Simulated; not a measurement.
# HgSnSc, r2SCAN: a self-consistent calculation at fixed positions

Program: an electronic-structure code (development build), plane waves with its own PAW datasets. The cell is a known structure type with other elements put in, then strained and with its atoms displaced. It was generated, and needn't be a real material.

## Input

Lengths are in Å, energies in eV and positions fractional. Keys for the starting density, mixing and convergence are left out.

```yaml
crystal:
  lattice:
    - [0.011827, 3.700769, 3.667026]
    - [3.581514, 0.070949, 3.607904]
    - [3.593949, 3.654081, 0.058515]
  atoms:
    - { symbol: Hg, position: [0.98323, 0.024504, 0.035555] }
    - { symbol: Sn, position: [0.487921, 0.512175, 0.500982] }
    - { symbol: Sc, position: [0.228998, 0.217358, 0.26599] }
kpoints:
  mp_grid: { grid: [4, 5, 4], shift: [0.5, 0.5, 0.5] }
magnetization:
  spin_polarized: false
scf:
  occupations: { method: fermi_dirac, width: 0.0251 }
  lower_state_search: "off"
hamiltonian:
  pseudopotentials: { kind: paw }
  xc: r2scan
basis:
  ecutwfc: 500
```

## Result

- Free energy: -22007.2142 eV per cell, -7335.7381 eV per atom (its zero depends on the PAW datasets)
- Energy extrapolated to zero smearing: -22007.2103 eV per cell
- Valence electrons: 45
- k-points at the start of the run: 40
- Spin: not polarised

Electrons near each atom are the smooth valence density's integral over a sphere (radii in Å: Hg 1.40, Sn 1.40, Sc 1.40). The spheres may overlap, only waves up to 11 Å⁻¹ are summed, and the values aren't ionic charges.

| Atom | Electrons |
|---|---|
| Hg 1 | 18.54 |
| Sn 2 | 12.19 |
| Sc 3 | 9.32 |

Long-wave Fourier components of the smooth valence density, as its integral over the cell times exp(-iG·r), in electrons:

| h k l | d, Å | Re | Im |
|---|---|---|---|
| 1 1 1 | 4.222 | 2.71 | 3.48 |
| 1 0 0 | 4.204 | 6.14 | -6.88 |
| 0 0 1 | 4.133 | 3.99 | -11.0 |
| 0 1 0 | 4.114 | 6.61 | -9.09 |
| 1 0 1 | 3.640 | 16.5 | -1.28 |
| 1 1 0 | 3.607 | 16.9 | -3.13 |
| 0 1 1 | 3.582 | 15.5 | -6.81 |
| 2 1 1 | 2.605 | 23.0 | 0.65 |
| 1 1 2 | 2.562 | 21.9 | -4.47 |
| 1 -1 0 | 2.545 | 22.5 | 3.40 |
| 1 0 -1 | 2.542 | 22.2 | 5.25 |
| 1 2 1 | 2.541 | 21.4 | -2.69 |
| 0 1 -1 | 2.522 | 22.5 | 1.86 |
| 2 1 2 | 2.214 | 3.64 | -8.27 |

This state isn't known to be the ground state.
